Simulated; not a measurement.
# F6VCs, r2SCAN: a self-consistent calculation at fixed positions

Program: an electronic-structure code (development build), plane waves with its own PAW datasets. The cell is a known structure type with other elements put in, at an estimated volume. It was generated, and needn't be a real material.

## Input

Lengths are in Å, energies in eV and positions fractional. Keys for the starting density, mixing and convergence are left out.

```yaml
crystal:
  lattice:
    - [3.945873, 2.278155, 2.726718]
    - [-3.945873, 2.278155, 2.726718]
    - [0.0, -4.556301, 2.726718]
  atoms:
    - { symbol: F, position: [0.1926, 0.9201, 0.2905] }
    - { symbol: F, position: [0.2905, 0.1926, 0.9201] }
    - { symbol: F, position: [0.9201, 0.2905, 0.1926] }
    - { symbol: F, position: [0.8074, 0.0799, 0.7095] }
    - { symbol: F, position: [0.7095, 0.8074, 0.0799] }
    - { symbol: F, position: [0.0799, 0.7095, 0.8074] }
    - { symbol: V, position: [0.0, 0.0, 0.0] }
    - { symbol: Cs, position: [0.5, 0.5, 0.5] }
kpoints:
  mp_grid: { grid: [4, 4, 4], shift: [0.0, 0.0, 0.0] }
magnetization:
  spin_polarized: false
scf:
  occupations: { method: fermi_dirac, width: 0.0113 }
  lower_state_search: "off"
hamiltonian:
  pseudopotentials: { kind: paw }
  xc: r2scan
basis:
  ecutwfc: 500
```

## Result

- Free energy: -13468.3885 eV per cell, -1683.5486 eV per atom (its zero depends on the PAW datasets)
- Energy extrapolated to zero smearing: -13468.3885 eV per cell
- Valence electrons: 64
- k-points at the start of the run: 14
- Spin: not polarised

Electrons near each atom are the smooth valence density's integral over a sphere (radii in Å: F 0.96, V 1.40, Cs 1.40). The spheres may overlap, only waves up to 11 Å⁻¹ are summed, and the values aren't ionic charges.

| Atom | Electrons |
|---|---|
| F 1 | 6.67 |
| F 2 | 6.67 |
| F 3 | 6.67 |
| F 4 | 6.67 |
| F 5 | 6.67 |
| F 6 | 6.67 |
| V 7 | 13.38 |
| Cs 8 | 6.68 |

Long-wave Fourier components of the smooth valence density, as its integral over the cell times exp(-iG·r), in electrons:

| h k l | d, Å | Re | Im |
|---|---|---|---|
| 0 0 1 | 5.245 | 17.3 | 0.00 |
| 0 1 0 | 5.245 | 17.3 | 0.00 |
| 1 0 0 | 5.245 | 17.3 | 0.00 |
| 0 1 -1 | 3.946 | 13.8 | 0.00 |
| 1 -1 0 | 3.946 | 13.8 | 0.00 |
| 1 0 -1 | 3.946 | 13.8 | 0.00 |
| 0 1 1 | 3.510 | 12.8 | 0.00 |
| 1 0 1 | 3.510 | 12.8 | 0.00 |
| 1 1 0 | 3.510 | 12.8 | 0.00 |
| 1 -1 1 | 3.153 | 10.6 | 0.00 |
| 1 -1 -1 | 3.153 | 10.6 | 0.00 |
| 1 1 -1 | 3.153 | 10.6 | 0.00 |
| 1 1 1 | 2.727 | -20.4 | 0.00 |
| 0 0 2 | 2.622 | -1.59 | 0.00 |

This state isn't known to be the ground state.
